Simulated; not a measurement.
# BPd3Ni, PBE: a self-consistent calculation at fixed positions

Program: an electronic-structure code (development build), plane waves with its own PAW datasets. The cell is a known structure type with other elements put in, then strained and with its atoms displaced. It was generated, and needn't be a real material.

## Input

Lengths are in Å, energies in eV and positions fractional. Keys for the starting density, mixing and convergence are left out.

```yaml
crystal:
  lattice:
    - [3.799018, 0.042605, 0.019913]
    - [0.042605, 3.867905, 0.072678]
    - [0.019913, 0.072678, 3.674366]
  atoms:
    - { symbol: B, position: [0.492316, 0.524076, 0.512491] }
    - { symbol: Pd, position: [0.022499, 0.502634, 0.4627] }
    - { symbol: Pd, position: [0.521584, 0.015749, 0.497366] }
    - { symbol: Pd, position: [0.529871, 0.496811, 0.024956] }
    - { symbol: Ni, position: [0.974721, 0.022458, 0.009365] }
kpoints:
  mp_grid: { grid: [5, 5, 5], shift: [0.5, 0.5, 0.0] }
magnetization:
  spin_polarized: false
scf:
  occupations: { method: fermi_dirac, width: 0.0893 }
  lower_state_search: "off"
hamiltonian:
  pseudopotentials: { kind: paw }
  xc: pbe
basis:
  ecutwfc: 420
```

## Result

- Free energy: -26910.3556 eV per cell, -5382.0711 eV per atom (its zero depends on the PAW datasets)
- Energy extrapolated to zero smearing: -26910.2927 eV per cell
- Valence electrons: 75
- k-points at the start of the run: 63
- Spin: not polarised

Electrons near each atom are the smooth valence density's integral over a sphere (radii in Å: B 1.15, Pd 1.40, Ni 1.38). The spheres may overlap, only waves up to 11 Å⁻¹ are summed, and the values aren't ionic charges.

| Atom | Electrons |
|---|---|
| B 1 | 4.84 |
| Pd 2 | 18.22 |
| Pd 3 | 18.11 |
| Pd 4 | 18.36 |
| Ni 5 | 17.82 |

Long-wave Fourier components of the smooth valence density, as its integral over the cell times exp(-iG·r), in electrons:

| h k l | d, Å | Re | Im |
|---|---|---|---|
| 0 1 0 | 3.865 | -0.64 | -3.23 |
| 1 0 0 | 3.798 | -0.35 | 4.71 |
| 0 0 1 | 3.672 | -0.09 | -6.13 |
| 1 1 0 | 2.739 | 3.73 | 2.54 |
| 0 1 1 | 2.715 | 3.06 | 1.79 |
| 1 -1 0 | 2.680 | 2.73 | 3.61 |
| 1 0 1 | 2.653 | 4.01 | 2.61 |
| 1 0 -1 | 2.627 | 3.78 | 5.46 |
| 0 1 -1 | 2.613 | 3.36 | -4.32 |
| 1 1 1 | 2.233 | 35.8 | -4.32 |
| 1 -1 -1 | 2.185 | 34.3 | -0.05 |
| 1 1 -1 | 2.160 | 34.2 | -4.40 |
| 1 -1 1 | 2.145 | 33.9 | 0.34 |
| 0 2 0 | 1.933 | 31.1 | -4.34 |

This state isn't known to be the ground state.
